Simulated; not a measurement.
# CaSnB2O5, PBE: a self-consistent calculation at fixed positions

Program: an electronic-structure code (development build), plane waves with its own PAW datasets. The cell is a crystal's, with a point defect. It was generated, and needn't be a real material.

## Input

Lengths are in Å, energies in eV and positions fractional. Keys for the starting density, mixing and convergence are left out.

```yaml
crystal:
  lattice:
    - [2.430314, 4.286837, -0.001021]
    - [-2.423976, 4.283178, -0.030367]
    - [-2.393711, 1.406508, 5.265055]
  atoms:
    - { symbol: Ca, position: [0.008579, 0.019809, 0.964932] }
    - { symbol: Sn, position: [0.466888, 0.039464, 0.492686] }
    - { symbol: B, position: [0.236474, 0.525414, 0.712396] }
    - { symbol: B, position: [0.742664, 0.508085, 0.282295] }
    - { symbol: O, position: [0.536316, 0.203413, 0.746744] }
    - { symbol: O, position: [0.286439, 0.789354, 0.718361] }
    - { symbol: O, position: [0.522965, 0.766035, 0.29619] }
    - { symbol: O, position: [0.697976, 0.232803, 0.265085] }
    - { symbol: O, position: [0.065065, 0.42078, 0.274814] }
kpoints:
  mp_grid: { grid: [5, 5, 4], shift: [0.5, 0.0, 0.0] }
magnetization:
  spin_polarized: false
scf:
  occupations: { method: fermi_dirac }
  lower_state_search: "off"
hamiltonian:
  pseudopotentials: { kind: paw }
  xc: pbe
basis:
  ecutwfc: 420
```

## Result

- Free energy: -10993.8215 eV per cell, -1221.5357 eV per atom (its zero depends on the PAW datasets)
- Energy extrapolated to zero smearing: -10993.8214 eV per cell
- Valence electrons: 60
- k-points at the start of the run: 51
- Spin: not polarised

Electrons near each atom are the smooth valence density's integral over a sphere (radii in Å: Ca 1.40, Sn 1.40, B 1.15, O 0.95). The spheres may overlap, only waves up to 11 Å⁻¹ are summed, and the values aren't ionic charges.

| Atom | Electrons |
|---|---|
| Ca 1 | 8.49 |
| Sn 2 | 13.00 |
| B 3 | 3.74 |
| B 4 | 5.51 |
| O 5 | 5.84 |
| O 6 | 5.87 |
| O 7 | 6.08 |
| O 8 | 5.79 |
| O 9 | 5.95 |

Long-wave Fourier components of the smooth valence density, as its integral over the cell times exp(-iG·r), in electrons:

| h k l | d, Å | Re | Im |
|---|---|---|---|
| 0 0 1 | 5.285 | -8.67 | -4.06 |
| 1 1 0 | 4.144 | -0.54 | -1.22 |
| 1 0 0 | 4.091 | -10.8 | -2.65 |
| 0 1 1 | 4.064 | -4.70 | 7.10 |
| 1 1 1 | 3.758 | 6.95 | 7.48 |
| 0 1 0 | 3.748 | 11.7 | -5.05 |
| 1 0 -1 | 3.719 | 6.46 | 4.14 |
| 1 1 -1 | 2.921 | 20.1 | -6.31 |
| 1 0 1 | 2.901 | 22.3 | 0.00 |
| 0 1 2 | 2.869 | 16.1 | 1.88 |
| 0 0 2 | 2.642 | -9.53 | 5.26 |
| 0 1 -1 | 2.553 | 0.60 | -5.64 |
| 1 1 2 | 2.540 | -1.98 | -1.81 |
| 1 0 -2 | 2.528 | 5.72 | -2.24 |

This state isn't known to be the ground state.
